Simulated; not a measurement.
# Ge2Tb2Ti2, PBE: a self-consistent calculation at fixed positions

Program: an electronic-structure code (development build), plane waves with its own PAW datasets. The cell is strained, with displaced atoms. It was generated, and needn't be a real material.

## Input

Lengths are in Å, energies in eV and positions fractional. Keys for the starting density, mixing and convergence are left out.

```yaml
crystal:
  lattice:
    - [3.917964, 0.00951, -0.022043]
    - [0.00951, 3.951046, 0.018795]
    - [-0.041669, 0.03553, 7.464314]
  atoms:
    - { symbol: Ge, position: [0.257814, 0.242215, 0.242575] }
    - { symbol: Ge, position: [0.745406, 0.768187, 0.760477] }
    - { symbol: Tb, position: [0.251061, 0.254232, 0.64667] }
    - { symbol: Tb, position: [0.754018, 0.751763, 0.350738] }
    - { symbol: Ti, position: [0.742074, 0.247528, 0.992128] }
    - { symbol: Ti, position: [0.251701, 0.751731, 0.996981] }
kpoints:
  mp_grid: { grid: [5, 5, 3], shift: [0.5, 0.0, 0.5] }
magnetization:
  spin_polarized: false
scf:
  occupations: { method: fermi_dirac }
  lower_state_search: "off"
hamiltonian:
  pseudopotentials: { kind: paw }
  xc: pbe
basis:
  ecutwfc: 420
```

## Result

- Free energy: -33470.1828 eV per cell, -5578.3638 eV per atom (its zero depends on the PAW datasets)
- Energy extrapolated to zero smearing: -33469.3649 eV per cell
- Valence electrons: 90
- k-points at the start of the run: 38
- Spin: not polarised

Electrons near each atom are the smooth valence density's integral over a sphere (radii in Å: Ge 1.40, Tb 1.40, Ti 1.40). The spheres may overlap, only waves up to 11 Å⁻¹ are summed, and the values aren't ionic charges.

| Atom | Electrons |
|---|---|
| Ge 1 | 13.27 |
| Ge 2 | 13.33 |
| Tb 3 | 16.96 |
| Tb 4 | 16.94 |
| Ti 5 | 11.09 |
| Ti 6 | 11.09 |

Long-wave Fourier components of the smooth valence density, as its integral over the cell times exp(-iG·r), in electrons:

| h k l | d, Å | Re | Im |
|---|---|---|---|
| 0 0 1 | 7.464 | 2.74 | 0.57 |
| 0 1 0 | 3.951 | 1.87 | -0.06 |
| 1 0 0 | 3.918 | -1.16 | -0.01 |
| 0 0 2 | 3.732 | -12.5 | 1.48 |
| 0 1 1 | 3.506 | 0.49 | 0.69 |
| 1 0 -1 | 3.485 | -0.14 | 0.50 |
| 0 1 -1 | 3.478 | 0.41 | 0.07 |
| 1 0 1 | 3.453 | -1.23 | 0.22 |
| 1 1 0 | 2.789 | -26.9 | 1.86 |
| 1 -1 0 | 2.775 | 26.7 | 0.25 |
| 0 1 2 | 2.726 | -23.4 | 0.28 |
| 1 0 -2 | 2.717 | 23.2 | -0.65 |
| 0 1 -2 | 2.700 | 20.7 | -0.72 |
| 1 0 2 | 2.687 | -22.5 | -0.03 |

This state isn't known to be the ground state.
